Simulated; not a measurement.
# Ta8P8, PBE: a self-consistent calculation at fixed positions

Program: an electronic-structure code (development build), plane waves with its own PAW datasets. The cell is a slab in vacuum. It was generated, and needn't be a real material.

## Input

Lengths are in Å, energies in eV and positions fractional. Keys for the starting density, mixing and convergence are left out.

```yaml
crystal:
  lattice:
    - [3.361849, 0.0, 0.0]
    - [0.007231, -3.388246, 0.0]
    - [0.0, 0.0, 32.630921]
  atoms:
    - { symbol: Ta, position: [0.926204, 0.123655, 0.045538] }
    - { symbol: Ta, position: [0.418393, 0.629993, 0.220115] }
    - { symbol: Ta, position: [0.899165, 0.166563, 0.398047] }
    - { symbol: Ta, position: [0.386896, 0.692494, 0.573917] }
    - { symbol: Ta, position: [0.389178, 0.143985, 0.131517] }
    - { symbol: Ta, position: [0.861354, 0.642118, 0.310915] }
    - { symbol: Ta, position: [0.389176, 0.16489, 0.483214] }
    - { symbol: Ta, position: [0.881601, 0.635347, 0.662218] }
    - { symbol: P, position: [0.380638, 0.655023, 0.043765] }
    - { symbol: P, position: [0.878307, 0.135666, 0.220314] }
    - { symbol: P, position: [0.383188, 0.636661, 0.398772] }
    - { symbol: P, position: [0.887087, 0.11477, 0.574599] }
    - { symbol: P, position: [0.902538, 0.668819, 0.131052] }
    - { symbol: P, position: [0.407777, 0.128471, 0.306708] }
    - { symbol: P, position: [0.861363, 0.638677, 0.485752] }
    - { symbol: P, position: [0.348691, 0.141156, 0.664855] }
kpoints:
  mp_grid: { grid: [5, 5, 1], shift: [0.0, 0.0, 0.0] }
magnetization:
  spin_polarized: false
scf:
  occupations: { method: fermi_dirac }
  lower_state_search: "off"
hamiltonian:
  pseudopotentials: { kind: paw }
  xc: pbe
basis:
  ecutwfc: 420
```

## Result

- Free energy: -85502.9464 eV per cell, -5343.9342 eV per atom (its zero depends on the PAW datasets)
- Energy extrapolated to zero smearing: -85502.8003 eV per cell
- Valence electrons: 144
- k-points at the start of the run: 13
- Spin: not polarised

Electrons near each atom are the smooth valence density's integral over a sphere (radii in Å: Ta 1.40, P 1.39). The spheres may overlap, only waves up to 11 Å⁻¹ are summed, and the values aren't ionic charges.

| Atom | Electrons |
|---|---|
| Ta 1 | 11.49 |
| Ta 2 | 11.48 |
| Ta 3 | 11.49 |
| Ta 4 | 11.56 |
| Ta 5 | 11.47 |
| Ta 6 | 11.49 |
| Ta 7 | 11.49 |
| Ta 8 | 11.42 |
| P 9 | 5.21 |
| P 10 | 5.17 |
| P 11 | 5.17 |
| P 12 | 5.28 |
| P 13 | 5.16 |
| P 14 | 5.17 |
| P 15 | 5.16 |
| P 16 | 5.15 |

Long-wave Fourier components of the smooth valence density, as its integral over the cell times exp(-iG·r), in electrons:

| h k l | d, Å | Re | Im |
|---|---|---|---|
| 0 0 1 | 32.631 | -31.3 | -41.5 |
| 0 0 2 | 16.316 | 8.88 | -30.6 |
| 0 0 3 | 10.877 | 7.62 | -4.66 |
| 0 0 4 | 8.158 | -8.78 | -4.16 |
| 0 0 5 | 6.526 | -1.90 | -16.1 |
| 0 0 6 | 5.439 | 5.70 | -5.81 |
| 0 0 7 | 4.662 | -2.35 | -0.96 |
| 0 0 8 | 4.079 | -8.08 | -9.41 |
| 0 0 9 | 3.626 | 8.54 | -13.8 |
| 0 1 0 | 3.388 | 1.09 | 0.56 |
| 0 1 1 | 3.370 | -0.06 | -7.32 |
| 0 1 -1 | 3.370 | 10.6 | -2.87 |
| 1 0 0 | 3.362 | -0.65 | 0.23 |
| 1 0 1 | 3.344 | 2.59 | 2.39 |

This state isn't known to be the ground state.
